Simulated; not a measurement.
# Lu7Te2Pd2, r2SCAN: a self-consistent calculation at fixed positions

Program: an electronic-structure code (development build), plane waves with its own PAW datasets. The cell is strained, with displaced atoms. It was generated, and needn't be a real material.

## Input

Lengths are in Å, energies in eV and positions fractional. Keys for the starting density, mixing and convergence are left out.

```yaml
crystal:
  lattice:
    - [-2.098567, 7.575093, 4.68781]
    - [3.948757, -0.053159, -0.016642]
    - [1.890672, 7.658273, -4.907002]
  atoms:
    - { symbol: Lu, position: [0.004272, 0.995232, 0.995002] }
    - { symbol: Te, position: [0.262991, 0.764599, 0.733843] }
    - { symbol: Lu, position: [0.900077, 0.257564, 0.383038] }
    - { symbol: Lu, position: [0.629301, 0.255352, 0.09] }
    - { symbol: Pd, position: [0.699159, 0.934048, 0.82959] }
    - { symbol: Pd, position: [0.168877, 0.925568, 0.308849] }
    - { symbol: Lu, position: [0.315427, 0.633765, 0.053045] }
    - { symbol: Lu, position: [0.949993, 0.634701, 0.689327] }
    - { symbol: Lu, position: [0.288381, 0.416587, 0.452111] }
    - { symbol: Lu, position: [0.552063, 0.421024, 0.709382] }
    - { symbol: Te, position: [0.662531, 0.666864, 0.34213] }
kpoints:
  mp_grid: { grid: [3, 5, 3], shift: [0.5, 0.5, 0.0] }
magnetization:
  spin_polarized: false
scf:
  occupations: { method: fermi_dirac, width: 0.0273 }
  lower_state_search: "off"
hamiltonian:
  pseudopotentials: { kind: paw }
  xc: r2scan
basis:
  ecutwfc: 500
```

## Result

- Free energy: -131176.6537 eV per cell, -11925.1503 eV per atom (its zero depends on the PAW datasets)
- Energy extrapolated to zero smearing: -131176.6429 eV per cell
- Valence electrons: 243
- k-points at the start of the run: 23
- Spin: not polarised

Electrons near each atom are the smooth valence density's integral over a sphere (radii in Å: Lu 1.40, Te 1.40, Pd 1.40). The spheres may overlap, only waves up to 11 Å⁻¹ are summed, and the values aren't ionic charges.

| Atom | Electrons |
|---|---|
| Lu 1 | 22.71 |
| Te 2 | 14.31 |
| Lu 3 | 22.78 |
| Lu 4 | 22.75 |
| Pd 5 | 17.41 |
| Pd 6 | 17.38 |
| Lu 7 | 22.80 |
| Lu 8 | 22.85 |
| Lu 9 | 22.84 |
| Lu 10 | 22.83 |
| Te 11 | 14.33 |

Long-wave Fourier components of the smooth valence density, as its integral over the cell times exp(-iG·r), in electrons:

| h k l | d, Å | Re | Im |
|---|---|---|---|
| 0 0 1 | 8.213 | 3.48 | 3.68 |
| 1 0 0 | 8.002 | 5.55 | -0.13 |
| 1 0 1 | 7.612 | -23.9 | 1.49 |
| 1 0 -1 | 4.787 | 1.19 | 13.4 |
| 1 0 2 | 4.538 | 2.84 | -0.75 |
| 2 0 1 | 4.431 | 5.75 | 4.65 |
| 0 0 2 | 4.106 | -3.67 | 8.42 |
| 2 0 0 | 4.001 | -9.77 | -7.50 |
| 1 -1 0 | 3.847 | 6.24 | -0.02 |
| 2 0 2 | 3.806 | -11.2 | 0.15 |
| 0 1 1 | 3.796 | 8.70 | 0.03 |
| 1 -1 -1 | 3.661 | -26.7 | 0.40 |
| 0 1 0 | 3.638 | -21.2 | 4.18 |
| 1 -1 1 | 3.329 | 9.66 | 1.38 |

This state isn't known to be the ground state.
